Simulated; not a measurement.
# F8Sc2Li2, PBE: a self-consistent calculation at fixed positions

Program: an electronic-structure code (development build), plane waves with its own PAW datasets. The cell matches entry 1535796 of the Crystallography Open Database, at 1.026 times its volume per atom.

## Input

Lengths are in Å, energies in eV and positions fractional. Keys for the starting density, mixing and convergence are left out.

```yaml
crystal:
  lattice:
    - [0.0, 5.023537, 0.0]
    - [5.023537, 0.0, 0.0]
    - [2.511769, 2.511769, -5.080928]
  atoms:
    - { symbol: F, position: [0.119, 0.3324, 0.914] }
    - { symbol: F, position: [0.8324, 0.967, 0.414] }
    - { symbol: F, position: [0.467, 0.7536, 0.914] }
    - { symbol: F, position: [0.2536, 0.619, 0.414] }
    - { symbol: F, position: [0.881, 0.6676, 0.086] }
    - { symbol: F, position: [0.1676, 0.033, 0.586] }
    - { symbol: F, position: [0.533, 0.2464, 0.086] }
    - { symbol: F, position: [0.7464, 0.381, 0.586] }
    - { symbol: Sc, position: [0.875, 0.625, 0.75] }
    - { symbol: Sc, position: [0.125, 0.375, 0.25] }
    - { symbol: Li, position: [0.375, 0.125, 0.75] }
    - { symbol: Li, position: [0.625, 0.875, 0.25] }
kpoints:
  mp_grid: { grid: [4, 4, 4], shift: [0.0, 0.0, 0.5] }
magnetization:
  spin_polarized: false
scf:
  occupations: { method: fermi_dirac }
  lower_state_search: "off"
hamiltonian:
  pseudopotentials: { kind: paw }
  xc: pbe
basis:
  ecutwfc: 420
```

## Result

- Free energy: -11168.8581 eV per cell, -930.7382 eV per atom (its zero depends on the PAW datasets)
- Energy extrapolated to zero smearing: -11168.8581 eV per cell
- Valence electrons: 84
- k-points at the start of the run: 12
- Spin: not polarised

Electrons near each atom are the smooth valence density's integral over a sphere (radii in Å: F 0.96, Sc 1.40, Li 1.40). The spheres may overlap, only waves up to 11 Å⁻¹ are summed, and the values aren't ionic charges.

| Atom | Electrons |
|---|---|
| F 1 | 6.75 |
| F 2 | 6.75 |
| F 3 | 6.75 |
| F 4 | 6.75 |
| F 5 | 6.75 |
| F 6 | 6.75 |
| F 7 | 6.75 |
| F 8 | 6.75 |
| Sc 9 | 9.73 |
| Sc 10 | 9.73 |
| Li 11 | 3.82 |
| Li 12 | 3.82 |

Long-wave Fourier components of the smooth valence density, as its integral over the cell times exp(-iG·r), in electrons:

| h k l | d, Å | Re | Im |
|---|---|---|---|
| 0 1 0 | 4.503 | -11.1 | 0.00 |
| 1 0 1 | 4.503 | -11.1 | 0.00 |
| 0 1 1 | 4.503 | -11.1 | 0.00 |
| 1 0 0 | 4.503 | 11.1 | 0.00 |
| 1 -1 1 | 2.911 | 13.3 | 0.00 |
| 1 -1 -1 | 2.911 | -13.3 | 0.00 |
| 1 1 0 | 2.911 | -13.3 | 0.00 |
| 1 1 2 | 2.911 | 13.3 | 0.00 |
| 0 1 2 | 2.808 | -4.95 | 0.00 |
| 0 1 -1 | 2.808 | -4.95 | 0.00 |
| 1 0 2 | 2.808 | 4.95 | 0.00 |
| 1 0 -1 | 2.808 | -4.95 | 0.00 |
| 0 0 2 | 2.541 | 4.56 | 0.00 |
| 0 2 1 | 2.512 | -14.7 | 0.00 |

This state isn't known to be the ground state.
